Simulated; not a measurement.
# ScO2Cu, a composed functional: a self-consistent calculation at fixed positions

Program: an electronic-structure code (development build), plane waves with its own PAW datasets. The cell is strained, with displaced atoms. It was generated, and needn't be a real material.

## Input

Lengths are in Å, energies in eV and positions fractional. Keys for the starting density, mixing and convergence are left out.

```yaml
crystal:
  lattice:
    - [1.616547, 2.767154, 0.029325]
    - [-1.668816, 2.797331, -0.031135]
    - [-1.544287, 0.940648, 5.678371]
  atoms:
    - { symbol: Sc, position: [0.431324, 0.998064, 0.497286] }
    - { symbol: O, position: [0.144241, 0.785877, 0.333429] }
    - { symbol: O, position: [0.972296, 0.170779, 0.721626] }
    - { symbol: Cu, position: [0.956212, 0.905938, 0.043466], spin: 1.0 }
kpoints:
  mp_grid: { grid: [4, 4, 2], shift: [0, 0, 0] }
magnetization:
  spin_polarized: true
scf:
  occupations: { method: fermi_dirac }
hamiltonian:
  pseudopotentials: { kind: paw }
  xc: { preset: r2scan0, exx: 0.367 }
basis:
  ecutwfc: 500
```

## Result

The hybrid ran on the mesh above. Its free energy and density were then corrected to a 6×7×3 mesh, by adding the change that an r2SCAN run showed between the two meshes.

- Free energy: -9907.8406 eV per cell, -2476.9602 eV per atom (its zero depends on the PAW datasets)
- Valence electrons: 42
- k-points at the start of the run: 20
- Spin: collinear, with every site's spin moment under 0.01 μB

Electrons near each atom are the smooth valence density's integral over a sphere (radii in Å: Sc 1.40, O 0.95, Cu 1.40). The spheres may overlap, only waves up to 11 Å⁻¹ are summed, and the values aren't ionic charges.

| Atom | Electrons |
|---|---|
| Sc 1 | 10.21 |
| O 2 | 5.96 |
| O 3 | 5.76 |
| Cu 4 | 19.21 |

Long-wave Fourier components of the smooth valence density, as its integral over the cell times exp(-iG·r), in electrons:

| h k l | d, Å | Re | Im |
|---|---|---|---|
| 0 0 1 | 5.706 | 4.01 | -4.10 |
| 0 0 2 | 2.853 | 11.9 | -5.00 |
| 0 1 1 | 2.797 | 14.1 | 3.98 |
| 1 0 0 | 2.782 | 15.2 | -1.34 |
| 1 1 0 | 2.746 | 10.4 | 6.64 |
| 0 1 0 | 2.731 | 20.4 | 8.28 |
| 1 1 1 | 2.646 | 18.8 | 9.10 |
| 1 0 -1 | 2.641 | 18.3 | 9.11 |
| 1 0 1 | 2.381 | 12.5 | 5.24 |
| 0 1 2 | 2.338 | 11.4 | 2.12 |
| 1 1 -1 | 2.333 | 3.52 | 14.1 |
| 0 1 -1 | 2.226 | -3.38 | 7.39 |
| 1 1 2 | 2.159 | 1.95 | 5.50 |
| 1 0 -2 | 2.137 | -2.47 | 7.38 |

This state isn't known to be the ground state.
